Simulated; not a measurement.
# LuN, r2SCAN: a self-consistent calculation at fixed positions

Program: an electronic-structure code (development build), plane waves with its own PAW datasets. The cell is a known structure type with other elements put in, at an estimated volume. It was generated, and needn't be a real material.

## Input

Lengths are in Å, energies in eV and positions fractional. Keys for the starting density, mixing and convergence are left out.

```yaml
crystal:
  lattice:
    - [0.0, 2.437075, 2.437075]
    - [2.437075, 0.0, 2.437075]
    - [2.437075, 2.437075, 0.0]
  atoms:
    - { symbol: Lu, position: [0.0, 0.0, 0.0] }
    - { symbol: "N", position: [0.5, 0.5, 0.5] }
kpoints:
  mp_grid: { grid: [6, 6, 6], shift: [0.0, 0.0, 0.0] }
magnetization:
  spin_polarized: false
scf:
  occupations: { method: fermi_dirac, width: 0.0424 }
  lower_state_search: "off"
hamiltonian:
  pseudopotentials: { kind: paw }
  xc: r2scan
basis:
  ecutwfc: 500
```

## Result

- Free energy: -15132.5567 eV per cell, -7566.2783 eV per atom (its zero depends on the PAW datasets)
- Energy extrapolated to zero smearing: -15132.5566 eV per cell
- Valence electrons: 30
- k-points at the start of the run: 16
- Spin: not polarised

Electrons near each atom are the smooth valence density's integral over a sphere (radii in Å: Lu 1.40, N 1.02). The spheres may overlap, only waves up to 11 Å⁻¹ are summed, and the values aren't ionic charges.

| Atom | Electrons |
|---|---|
| Lu 1 | 22.95 |
| N 2 | 4.85 |

Long-wave Fourier components of the smooth valence density, as its integral over the cell times exp(-iG·r), in electrons:

| h k l | d, Å | Re | Im |
|---|---|---|---|
| 0 0 1 | 2.814 | 13.2 | 0.00 |
| 0 1 0 | 2.814 | 13.2 | 0.00 |
| 1 0 0 | 2.814 | 13.2 | 0.00 |
| 1 1 1 | 2.814 | 13.2 | 0.00 |
| 0 1 1 | 2.437 | 17.9 | 0.00 |
| 1 0 1 | 2.437 | 17.9 | 0.00 |
| 1 1 0 | 2.437 | 17.9 | 0.00 |
| 1 2 1 | 1.723 | 12.0 | 0.00 |
| 2 1 1 | 1.723 | 12.0 | 0.00 |
| 0 1 -1 | 1.723 | 12.0 | 0.00 |
| 1 0 -1 | 1.723 | 12.0 | 0.00 |
| 1 1 2 | 1.723 | 12.0 | 0.00 |
| 1 -1 0 | 1.723 | 12.0 | 0.00 |
| 0 1 2 | 1.470 | 7.40 | 0.00 |

This state isn't known to be the ground state.
